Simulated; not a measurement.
# Sm2Zn4, r2SCAN: a self-consistent calculation at fixed positions

Program: an electronic-structure code (development build), plane waves with its own PAW datasets. The cell is a known structure type with other elements put in, then strained and with its atoms displaced. It was generated, and needn't be a real material.

## Input

Lengths are in Å, energies in eV and positions fractional. Keys for the starting density, mixing and convergence are left out.

```yaml
crystal:
  lattice:
    - [0.059668, 4.079826, 4.227885]
    - [3.991505, 0.272133, 4.01542]
    - [4.024806, 3.900662, 0.238831]
  atoms:
    - { symbol: Sm, position: [0.026802, 0.016868, 0.957044] }
    - { symbol: Sm, position: [0.21631, 0.26087, 0.257783] }
    - { symbol: Zn, position: [0.619532, 0.644531, 0.653917] }
    - { symbol: Zn, position: [0.095722, 0.631542, 0.622494] }
    - { symbol: Zn, position: [0.622809, 0.598931, 0.131226] }
    - { symbol: Zn, position: [0.656483, 0.105705, 0.628128] }
kpoints:
  mp_grid: { grid: [4, 4, 4], shift: [0.0, 0.0, 0.0] }
magnetization:
  spin_polarized: false
scf:
  occupations: { method: fermi_dirac, width: 0.0183 }
  lower_state_search: standard
hamiltonian:
  pseudopotentials: { kind: paw }
  xc: r2scan
basis:
  ecutwfc: 500
```

## Result

- Free energy: -29810.3602 eV per cell, -4968.3934 eV per atom (its zero depends on the PAW datasets)
- Energy extrapolated to zero smearing: -29810.3572 eV per cell
- Valence electrons: 80
- k-points at the start of the run: 36
- Spin: not polarised

Electrons near each atom are the smooth valence density's integral over a sphere (radii in Å: Sm 1.40, Zn 1.40). The spheres may overlap, only waves up to 11 Å⁻¹ are summed, and the values aren't ionic charges.

| Atom | Electrons |
|---|---|
| Sm 1 | 13.80 |
| Sm 2 | 13.75 |
| Zn 3 | 11.33 |
| Zn 4 | 11.33 |
| Zn 5 | 11.31 |
| Zn 6 | 11.34 |

Long-wave Fourier components of the smooth valence density, as its integral over the cell times exp(-iG·r), in electrons:

| h k l | d, Å | Re | Im |
|---|---|---|---|
| 1 1 1 | 4.772 | -0.27 | -6.03 |
| 1 0 0 | 4.676 | 2.32 | 3.09 |
| 0 0 1 | 4.398 | -2.48 | 6.67 |
| 0 1 0 | 4.346 | -2.53 | 2.17 |
| 1 1 0 | 3.982 | -0.04 | -4.51 |
| 0 1 1 | 3.977 | -5.40 | 3.41 |
| 1 0 1 | 3.835 | -5.02 | -0.51 |
| 2 1 1 | 2.935 | 16.6 | -0.95 |
| 1 2 1 | 2.821 | 16.3 | 5.63 |
| 1 0 -1 | 2.808 | 14.8 | -2.83 |
| 1 1 2 | 2.793 | 16.4 | 5.67 |
| 1 -1 0 | 2.729 | 15.7 | 2.49 |
| 0 1 -1 | 2.617 | 14.6 | -5.54 |
| 2 2 1 | 2.482 | 15.8 | -21.9 |

This state isn't known to be the ground state.
